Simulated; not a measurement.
# Rh4O8Mg2, PBEsol: a self-consistent calculation at fixed positions

Program: an electronic-structure code (development build), plane waves with its own PAW datasets. The cell is strained, with displaced atoms. It was generated, and needn't be a real material.

## Input

Lengths are in Å, energies in eV and positions fractional. Keys for the starting density, mixing and convergence are left out.

```yaml
crystal:
  lattice:
    - [0.00977, 4.2731, 4.352103]
    - [4.391899, 0.009363, 4.352511]
    - [4.332901, 4.21451, 0.068361]
  atoms:
    - { symbol: Rh, position: [0.6485, 0.635718, 0.58565] }
    - { symbol: Rh, position: [0.10051, 0.662022, 0.602936] }
    - { symbol: Rh, position: [0.623139, 0.646203, 0.096195] }
    - { symbol: Rh, position: [0.632187, 0.142291, 0.627299] }
    - { symbol: O, position: [0.368469, 0.356554, 0.399578] }
    - { symbol: O, position: [0.375692, 0.889118, 0.860998] }
    - { symbol: O, position: [0.375008, 0.413764, 0.839754] }
    - { symbol: O, position: [0.878445, 0.365333, 0.868626] }
    - { symbol: O, position: [0.848701, 0.380048, 0.360906] }
    - { symbol: O, position: [0.88512, 0.832537, 0.912104] }
    - { symbol: O, position: [0.386892, 0.889916, 0.36014] }
    - { symbol: O, position: [0.868062, 0.832315, 0.41933] }
    - { symbol: Mg, position: [0.005608, 0.001109, 0.004848] }
    - { symbol: Mg, position: [0.227625, 0.262839, 0.247885] }
kpoints:
  mp_grid: { grid: [4, 4, 4], shift: [0.5, 0.0, 0.5] }
magnetization:
  spin_polarized: false
scf:
  occupations: { method: cold, width: 0.0554 }
  lower_state_search: "off"
hamiltonian:
  pseudopotentials: { kind: paw }
  xc: pbesol
basis:
  ecutwfc: 420
```

## Result

- Free energy: -33659.2633 eV per cell, -2404.2331 eV per atom (its zero depends on the PAW datasets)
- Energy extrapolated to zero smearing: -33659.2633 eV per cell
- Valence electrons: 136
- k-points at the start of the run: 32
- Spin: not polarised

Electrons near each atom are the smooth valence density's integral over a sphere (radii in Å: Rh 1.40, O 0.95, Mg 1.40). The spheres may overlap, only waves up to 11 Å⁻¹ are summed, and the values aren't ionic charges.

| Atom | Electrons |
|---|---|
| Rh 1 | 16.65 |
| Rh 2 | 16.62 |
| Rh 3 | 16.38 |
| Rh 4 | 16.31 |
| O 5 | 5.57 |
| O 6 | 5.63 |
| O 7 | 5.62 |
| O 8 | 5.61 |
| O 9 | 5.69 |
| O 10 | 5.64 |
| O 11 | 5.61 |
| O 12 | 5.88 |
| Mg 13 | 10.25 |
| Mg 14 | 10.08 |

Long-wave Fourier components of the smooth valence density, as its integral over the cell times exp(-iG·r), in electrons:

| h k l | d, Å | Re | Im |
|---|---|---|---|
| 1 1 1 | 5.003 | -12.5 | -11.1 |
| 1 0 0 | 4.989 | -7.68 | 15.0 |
| 0 1 0 | 4.988 | -10.4 | 15.7 |
| 0 0 1 | 4.898 | -14.1 | 10.5 |
| 0 1 1 | 4.357 | 2.23 | 0.44 |
| 1 1 0 | 4.317 | -4.02 | -1.04 |
| 1 0 1 | 4.239 | -2.09 | -2.21 |
| 1 2 1 | 3.091 | 14.4 | -0.88 |
| 1 -1 0 | 3.056 | 14.4 | -5.37 |
| 2 1 1 | 3.049 | 14.4 | -3.45 |
| 1 0 -1 | 3.042 | 13.6 | -1.74 |
| 1 1 2 | 3.021 | 14.8 | -1.02 |
| 0 1 -1 | 3.001 | 13.8 | -0.95 |
| 0 2 1 | 2.635 | 23.4 | 17.1 |

This state isn't known to be the ground state.
